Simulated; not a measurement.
# Eu2Pt2Ge6, PBE: a self-consistent calculation at fixed positions

Program: an electronic-structure code (development build), plane waves with its own PAW datasets. The cell matches entry 8102937 of the Crystallography Open Database, at 1.029 times its volume per atom.

## Input

Lengths are in Å, energies in eV and positions fractional. Keys for the starting density, mixing and convergence are left out.

```yaml
crystal:
  lattice:
    - [-2.25290848, 2.25290848, 5.0791772]
    - [4.50581696, -4.50581696, 10.1583544]
    - [2.25290848, 2.25290848, -5.0791772]
  atoms:
    - { symbol: Eu, position: [0.0, 0.0, 0.0], spin: 7.0 }
    - { symbol: Eu, position: [0.0, 0.5, 0.0], spin: -7.0 }
    - { symbol: Pt, position: [0.64751, 0.323755, 0.0], spin: 0.0 }
    - { symbol: Pt, position: [0.64751, 0.823755, 0.0], spin: 0.0 }
    - { symbol: Ge, position: [0.4045, 0.20225, 0.0], spin: 0.0 }
    - { symbol: Ge, position: [0.4045, 0.70225, 0.0], spin: 0.0 }
    - { symbol: Ge, position: [0.75688, 0.12844, 0.5], spin: 0.0 }
    - { symbol: Ge, position: [0.75688, 0.62844, 0.5], spin: 0.0 }
    - { symbol: Ge, position: [0.25688, 0.37844, 0.5], spin: 0.0 }
    - { symbol: Ge, position: [0.25688, 0.87844, 0.5], spin: 0.0 }
kpoints:
  mp_grid: { grid: [5, 3, 6], shift: [0.5, 0.5, 0.0] }
magnetization:
  spin_polarized: true
scf:
  occupations: { method: fermi_dirac }
hamiltonian:
  pseudopotentials: { kind: paw }
  xc: pbe
basis:
  ecutwfc: 420
```

## Result

- Free energy: -68355.6271 eV per cell, -6835.5627 eV per atom (its zero depends on the PAW datasets)
- Energy extrapolated to zero smearing: -68355.5224 eV per cell
- Valence electrons: 154
- k-points at the start of the run: 46
- Spin: collinear
- Total spin moment of the cell: about 0.0 μB

Electrons near each atom are the smooth valence density's integral over a sphere (radii in Å: Eu 1.40, Pt 1.40, Ge 1.40). The spheres may overlap, only waves up to 11 Å⁻¹ are summed, and the values aren't ionic charges. The spin moments are the program's own, from other spheres that don't overlap.

| Atom | Electrons | Spin moment, μB |
|---|---|---|
| Eu 1 | 14.71 | 6.75 |
| Eu 2 | 14.71 | -6.75 |
| Pt 3 | 17.17 | 0.00 |
| Pt 4 | 17.17 | 0.00 |
| Ge 5 | 13.06 | 0.00 |
| Ge 6 | 13.06 | 0.00 |
| Ge 7 | 13.03 | 0.00 |
| Ge 8 | 13.03 | 0.00 |
| Ge 9 | 13.03 | 0.00 |
| Ge 10 | 13.03 | 0.00 |

Long-wave Fourier components of the smooth valence density, as its integral over the cell times exp(-iG·r), in electrons:

| h k l | d, Å | Re | Im |
|---|---|---|---|
| 1 2 -1 | 5.079 | -20.6 | -2.13 |
| 0 2 0 | 4.119 | -10.7 | 9.16 |
| 0 2 -1 | 4.119 | -10.7 | 9.15 |
| 1 0 0 | 4.119 | -10.7 | 9.15 |
| 1 0 -1 | 4.119 | -10.7 | 9.16 |
| 0 0 1 | 3.186 | 23.2 | 0.00 |
| 1 -2 0 | 3.186 | 23.2 | 0.00 |
| 1 4 -2 | 2.707 | 40.0 | -10.8 |
| 1 4 -1 | 2.707 | 40.0 | -10.8 |
| 2 2 -2 | 2.707 | 40.0 | -10.8 |
| 2 2 -1 | 2.707 | 40.0 | -10.8 |
| 0 4 -1 | 2.699 | 54.7 | -4.91 |
| 1 2 0 | 2.699 | 54.7 | -4.91 |
| 1 2 -2 | 2.699 | 54.7 | -4.91 |

This state isn't known to be the ground state.
